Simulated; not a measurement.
# Cu2La2Se2O2, r2SCAN +U: a self-consistent calculation at fixed positions

Program: an electronic-structure code (development build), plane waves with its own PAW datasets. The cell is strained, with displaced atoms. It was generated, and needn't be a real material.

## Input

Lengths are in Å, energies in eV and positions fractional. Keys for the starting density, mixing and convergence are left out.

```yaml
crystal:
  lattice:
    - [4.104741, -0.12797, -0.092513]
    - [-0.12797, 4.07327, -0.093283]
    - [-0.200112, -0.201779, 8.456676]
  atoms:
    - { symbol: Cu, position: [0.255643, 0.747089, 0.497627] }
    - { symbol: Cu, position: [0.754847, 0.27093, 0.491675] }
    - { symbol: La, position: [0.262331, 0.225317, 0.138579] }
    - { symbol: La, position: [0.752138, 0.763547, 0.864064] }
    - { symbol: Se, position: [0.247351, 0.256192, 0.674802] }
    - { symbol: Se, position: [0.763147, 0.740402, 0.322377] }
    - { symbol: O, position: [0.242771, 0.761037, 0.990397] }
    - { symbol: O, position: [0.735286, 0.251071, 0.996438] }
kpoints:
  mp_grid: { grid: [5, 5, 2], shift: [0.5, 0.0, 0.0] }
magnetization:
  spin_polarized: true
scf:
  occupations: { method: fermi_dirac }
hamiltonian:
  pseudopotentials: { kind: paw }
  xc: r2scan
  hubbard:
    projectors: all-electron-ortho-atomic
    sites: [{ species: Cu, l: d, u_eff: 5.74 }]
basis:
  ecutwfc: 500
```

## Result

- Free energy: -37896.5533 eV per cell, -4737.0692 eV per atom (its zero depends on the PAW datasets)
- Energy extrapolated to zero smearing: -37896.5533 eV per cell
- Valence electrons: 104
- k-points at the start of the run: 26
- Spin: collinear, with every site's spin moment under 0.01 μB

Electrons near each atom are the smooth valence density's integral over a sphere (radii in Å: Cu 1.40, La 1.40, Se 1.40, O 0.95). The spheres may overlap, only waves up to 11 Å⁻¹ are summed, and the values aren't ionic charges.

| Atom | Electrons |
|---|---|
| Cu 1 | 18.55 |
| Cu 2 | 18.55 |
| La 3 | 8.30 |
| La 4 | 8.35 |
| Se 5 | 15.22 |
| Se 6 | 15.25 |
| O 7 | 5.79 |
| O 8 | 5.77 |

Long-wave Fourier components of the smooth valence density, as its integral over the cell times exp(-iG·r), in electrons:

| h k l | d, Å | Re | Im |
|---|---|---|---|
| 0 0 1 | 8.443 | -26.1 | -0.94 |
| 0 0 2 | 4.221 | 25.9 | 2.86 |
| 1 0 0 | 4.095 | 0.55 | -0.03 |
| 0 1 0 | 4.064 | -1.95 | 0.16 |
| 1 0 -1 | 3.757 | -15.5 | 0.70 |
| 0 1 -1 | 3.734 | -8.97 | 0.06 |
| 1 0 1 | 3.616 | 13.6 | -0.05 |
| 0 1 1 | 3.594 | 17.1 | 0.23 |
| 1 0 -2 | 3.013 | 25.4 | -1.18 |
| 0 1 -2 | 3.002 | 23.3 | 0.59 |
| 1 -1 0 | 2.982 | -8.71 | -3.25 |
| 1 0 2 | 2.871 | -25.9 | 0.69 |
| 0 1 2 | 2.858 | -24.8 | -0.61 |
| 0 0 3 | 2.814 | -5.17 | -1.08 |

This state isn't known to be the ground state.
